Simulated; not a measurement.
# Cu2Cl2O2, a composed functional: a self-consistent calculation at fixed positions

Program: an electronic-structure code (development build), plane waves with its own PAW datasets. The cell is a known structure type with other elements put in, at an estimated volume. It was generated, and needn't be a real material.

## Input

Lengths are in Å, energies in eV and positions fractional. Keys for the starting density, mixing and convergence are left out.

```yaml
crystal:
  lattice:
    - [3.73388, 0.0, 0.0]
    - [0.0, 3.259736, 0.0]
    - [0.0, 0.0, 7.81349]
  atoms:
    - { symbol: Cu, position: [0.0, 0.5, 0.1148], spin: 1.0 }
    - { symbol: Cu, position: [0.5, 0.0, 0.8852], spin: 1.0 }
    - { symbol: Cl, position: [0.0, 0.0, 0.3279] }
    - { symbol: Cl, position: [0.5, 0.5, 0.6721] }
    - { symbol: O, position: [0.0, 0.0, 0.9542] }
    - { symbol: O, position: [0.5, 0.5, 0.0458] }
kpoints:
  mp_grid: { grid: [5, 6, 3], shift: [0, 0, 0] }
magnetization:
  spin_polarized: true
scf:
  occupations: { method: fermi_dirac, width: 0.028 }
hamiltonian:
  pseudopotentials: { kind: paw }
  xc:
    exchange: pbe
    correlation: pbe
    exx: { coeff: 0.257, omega: 0.321 }
basis:
  ecutwfc: 420
```

## Result

- Free energy: -16539.2162 eV per cell, -2756.5360 eV per atom (its zero depends on the PAW datasets)
- Energy extrapolated to zero smearing: -16539.2162 eV per cell
- Valence electrons: 64
- k-points at the start of the run: 24
- Spin: collinear
- Total spin moment of the cell: about 4.0 μB

Electrons near each atom are the smooth valence density's integral over a sphere (radii in Å: Cu 1.40, Cl 1.28, O 0.95). The spheres may overlap, only waves up to 11 Å⁻¹ are summed, and the values aren't ionic charges. The spin moments are the program's own, from other spheres that don't overlap.

| Atom | Electrons | Spin moment, μB |
|---|---|---|
| Cu 1 | 18.99 | 1.00 |
| Cu 2 | 18.99 | 1.00 |
| Cl 3 | 6.19 | 0.29 |
| Cl 4 | 6.19 | 0.29 |
| O 5 | 5.66 | 0.65 |
| O 6 | 5.66 | 0.65 |

Long-wave Fourier components of the smooth valence density, as its integral over the cell times exp(-iG·r), in electrons:

| h k l | d, Å | Re | Im |
|---|---|---|---|
| 0 0 1 | 7.814 | 32.1 | 0.00 |
| 0 0 2 | 3.907 | 7.24 | 0.00 |
| 1 0 1 | 3.369 | 0.00 | -24.2 |
| 1 0 -1 | 3.369 | 0.00 | 24.2 |
| 0 1 1 | 3.008 | 0.00 | 15.2 |
| 0 1 -1 | 3.008 | 0.00 | -15.2 |
| 1 0 2 | 2.699 | 0.00 | -17.8 |
| 1 0 -2 | 2.699 | 0.00 | 17.8 |
| 0 0 3 | 2.604 | -4.24 | 0.00 |
| 0 1 2 | 2.503 | 0.00 | 34.5 |
| 0 1 -2 | 2.503 | 0.00 | -34.5 |
| 1 1 0 | 2.456 | -13.5 | 0.00 |
| 1 -1 0 | 2.456 | -13.5 | 0.00 |
| 1 1 1 | 2.343 | -14.0 | 0.00 |

This state isn't known to be the ground state.
